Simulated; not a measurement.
# Si8Y4, PBE: a self-consistent calculation at fixed positions

Program: an electronic-structure code (development build), plane waves with its own PAW datasets. The cell is strained, with displaced atoms. It was generated, and needn't be a real material.

## Input

Lengths are in Å, energies in eV and positions fractional. Keys for the starting density, mixing and convergence are left out.

```yaml
crystal:
  lattice:
    - [5.910524, 3.427619, -0.136591]
    - [-3.781739, 6.580517, -0.039827]
    - [-0.062733, -0.060945, 4.012046]
  atoms:
    - { symbol: Si, position: [0.142235, 0.247409, 0.489452] }
    - { symbol: Si, position: [0.175012, 0.767146, 0.487674] }
    - { symbol: Si, position: [0.679951, 0.011609, 0.491456] }
    - { symbol: Si, position: [0.650609, 0.504135, 0.549764] }
    - { symbol: Si, position: [0.319756, 0.994224, 0.503914] }
    - { symbol: Si, position: [0.307516, 0.50866, 0.503606] }
    - { symbol: Si, position: [0.813062, 0.264348, 0.487102] }
    - { symbol: Si, position: [0.815999, 0.760985, 0.462503] }
    - { symbol: "Y", position: [0.01672, 0.991523, 0.977465] }
    - { symbol: "Y", position: [0.998216, 0.483423, 0.978468] }
    - { symbol: "Y", position: [0.501284, 0.243338, 0.960396] }
    - { symbol: "Y", position: [0.510276, 0.729278, 0.983127] }
kpoints:
  mp_grid: { grid: [3, 3, 5], shift: [0.5, 0.0, 0.5] }
magnetization:
  spin_polarized: false
scf:
  occupations: { method: fermi_dirac }
  lower_state_search: "off"
hamiltonian:
  pseudopotentials: { kind: paw }
  xc: pbe
basis:
  ecutwfc: 420
```

## Result

- Free energy: -20484.5146 eV per cell, -1707.0429 eV per atom (its zero depends on the PAW datasets)
- Energy extrapolated to zero smearing: -20484.4098 eV per cell
- Valence electrons: 76
- k-points at the start of the run: 23
- Spin: not polarised

Electrons near each atom are the smooth valence density's integral over a sphere (radii in Å: Si 1.40, Y 1.40). The spheres may overlap, only waves up to 11 Å⁻¹ are summed, and the values aren't ionic charges.

| Atom | Electrons |
|---|---|
| Si 1 | 3.90 |
| Si 2 | 4.09 |
| Si 3 | 3.95 |
| Si 4 | 3.98 |
| Si 5 | 4.01 |
| Si 6 | 3.90 |
| Si 7 | 4.09 |
| Si 8 | 3.85 |
| Y 9 | 9.10 |
| Y 10 | 9.07 |
| Y 11 | 9.06 |
| Y 12 | 9.10 |

Long-wave Fourier components of the smooth valence density, as its integral over the cell times exp(-iG·r), in electrons:

| h k l | d, Å | Re | Im |
|---|---|---|---|
| 0 1 0 | 7.589 | -0.47 | -0.43 |
| 1 0 0 | 6.828 | 0.23 | -0.06 |
| 1 1 0 | 5.085 | 1.35 | -1.90 |
| 1 -1 0 | 5.067 | 0.86 | -0.23 |
| 0 0 1 | 4.009 | 11.7 | 4.13 |
| 0 2 0 | 3.795 | 0.13 | 0.34 |
| 0 1 -1 | 3.561 | -2.02 | 0.39 |
| 0 1 1 | 3.530 | 0.38 | -0.85 |
| 1 0 -1 | 3.521 | -0.12 | 1.03 |
| 2 0 0 | 3.414 | 17.1 | -3.07 |
| 1 0 1 | 3.397 | -0.02 | -1.14 |
| 1 2 0 | 3.322 | 18.1 | 2.93 |
| 1 -2 0 | 3.312 | 17.7 | -5.78 |
| 1 1 -1 | 3.208 | -0.18 | -1.32 |

This state isn't known to be the ground state.
